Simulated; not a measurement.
# LiPt, r2SCAN: a self-consistent calculation at fixed positions

Program: an electronic-structure code (development build), plane waves with its own PAW datasets. The cell is a known structure type with other elements put in, at an estimated volume. It was generated, and needn't be a real material.

## Input

Lengths are in Å, energies in eV and positions fractional. Keys for the starting density, mixing and convergence are left out.

```yaml
crystal:
  lattice:
    - [3.013318, 0.0, 0.0]
    - [0.0, 3.013318, 0.0]
    - [0.0, 0.0, 3.013318]
  atoms:
    - { symbol: Li, position: [0.0, 0.0, 0.0] }
    - { symbol: Pt, position: [0.5, 0.5, 0.5] }
kpoints:
  mp_grid: { grid: [6, 6, 6], shift: [0.0, 0.0, 0.0] }
magnetization:
  spin_polarized: false
scf:
  occupations: { method: fermi_dirac }
  lower_state_search: "off"
hamiltonian:
  pseudopotentials: { kind: paw }
  xc: r2scan
basis:
  ecutwfc: 500
```

## Result

- Free energy: -12742.9986 eV per cell, -6371.4993 eV per atom (its zero depends on the PAW datasets)
- Energy extrapolated to zero smearing: -12742.9945 eV per cell
- Valence electrons: 21
- k-points at the start of the run: 20
- Spin: not polarised

Electrons near each atom are the smooth valence density's integral over a sphere (radii in Å: Li 1.40, Pt 1.40). The spheres may overlap, only waves up to 11 Å⁻¹ are summed, and the values aren't ionic charges.

| Atom | Electrons |
|---|---|
| Li 1 | 3.29 |
| Pt 2 | 16.91 |

Long-wave Fourier components of the smooth valence density, as the integral over the cell of the density times exp(-iG·r), in electrons:

| h k l | d, Å | Re | Im |
|---|---|---|---|
| 0 0 1 | 3.013 | -9.04 | 0.00 |
| 0 1 0 | 3.013 | -9.04 | 0.00 |
| 1 0 0 | 3.013 | -9.04 | 0.00 |
| 0 1 1 | 2.131 | 8.64 | 0.00 |
| 0 1 -1 | 2.131 | 8.64 | 0.00 |
| 1 0 1 | 2.131 | 8.64 | 0.00 |
| 1 0 -1 | 2.131 | 8.64 | 0.00 |
| 1 1 0 | 2.131 | 8.64 | 0.00 |
| 1 -1 0 | 2.131 | 8.64 | 0.00 |
| 1 1 1 | 1.740 | -3.49 | 0.00 |
| 1 1 -1 | 1.740 | -3.49 | 0.00 |
| 1 -1 1 | 1.740 | -3.49 | 0.00 |
| 1 -1 -1 | 1.740 | -3.49 | 0.00 |
| 0 0 2 | 1.507 | 4.58 | 0.00 |

This state isn't known to be the ground state.
